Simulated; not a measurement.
# Cs2, r2SCAN: a self-consistent calculation at fixed positions

Program: an electronic-structure code (development build), plane waves with its own PAW datasets. The system is an isolated atom, molecule or cluster in a periodic box.

## Input

Lengths are in Å, energies in eV and positions fractional. Keys for the starting density, mixing and convergence are left out.

```yaml
crystal:
  lattice:
    - [11.574263, 0.0, 0.0]
    - [0.0, 14.020341, 0.0]
    - [0.0, 0.0, 10.910014]
  atoms:
    - { symbol: Cs, position: [0.536587, 0.11528, 0.051096] }
    - { symbol: Cs, position: [0.524026, 0.726945, 0.213128] }
kpoints:
  mp_grid: { grid: [1, 1, 1], shift: [0.0, 0.0, 0.0] }
magnetization:
  spin_polarized: false
scf:
  occupations: { method: methfessel_paxton, width: 0.0146 }
  lower_state_search: "off"
hamiltonian:
  pseudopotentials: { kind: paw }
  xc: r2scan
basis:
  ecutwfc: 500
```

## Result

- Free energy: -11370.8851 eV per cell, -5685.4426 eV per atom (its zero depends on the PAW datasets)
- Energy extrapolated to zero smearing: -11370.8851 eV per cell
- Valence electrons: 18
- k-points at the start of the run: 1
- Spin: not polarised

Electrons near each atom are the smooth valence density's integral over a sphere (radii in Å: Cs 1.40). The spheres may overlap, only waves up to 11 Å⁻¹ are summed, and the values aren't ionic charges.

| Atom | Electrons |
|---|---|
| Cs 1 | 6.65 |
| Cs 2 | 6.65 |

Long-wave Fourier components of the smooth valence density, as its integral over the cell times exp(-iG·r), in electrons:

| h k l | d, Å | Re | Im |
|---|---|---|---|
| 0 1 0 | 14.020 | 5.19 | 2.81 |
| 1 0 0 | 11.574 | -15.9 | 3.06 |
| 0 0 1 | 10.910 | 9.41 | -10.3 |
| 1 1 0 | 8.926 | -4.54 | -1.43 |
| 1 -1 0 | 8.926 | -4.53 | 3.71 |
| 0 1 1 | 8.610 | 10.7 | -3.70 |
| 0 1 -1 | 8.610 | -0.51 | -2.03 |
| 1 0 1 | 7.939 | -6.82 | 11.1 |
| 1 0 -1 | 7.939 | -10.0 | -7.45 |
| 0 2 0 | 7.010 | -5.56 | -8.50 |
| 1 1 1 | 6.908 | -8.71 | 5.04 |
| 1 1 -1 | 6.908 | 1.07 | 2.31 |
| 1 -1 1 | 6.908 | 0.08 | -1.49 |
| 1 -1 -1 | 6.908 | -10.7 | -1.54 |

This state isn't known to be the ground state.
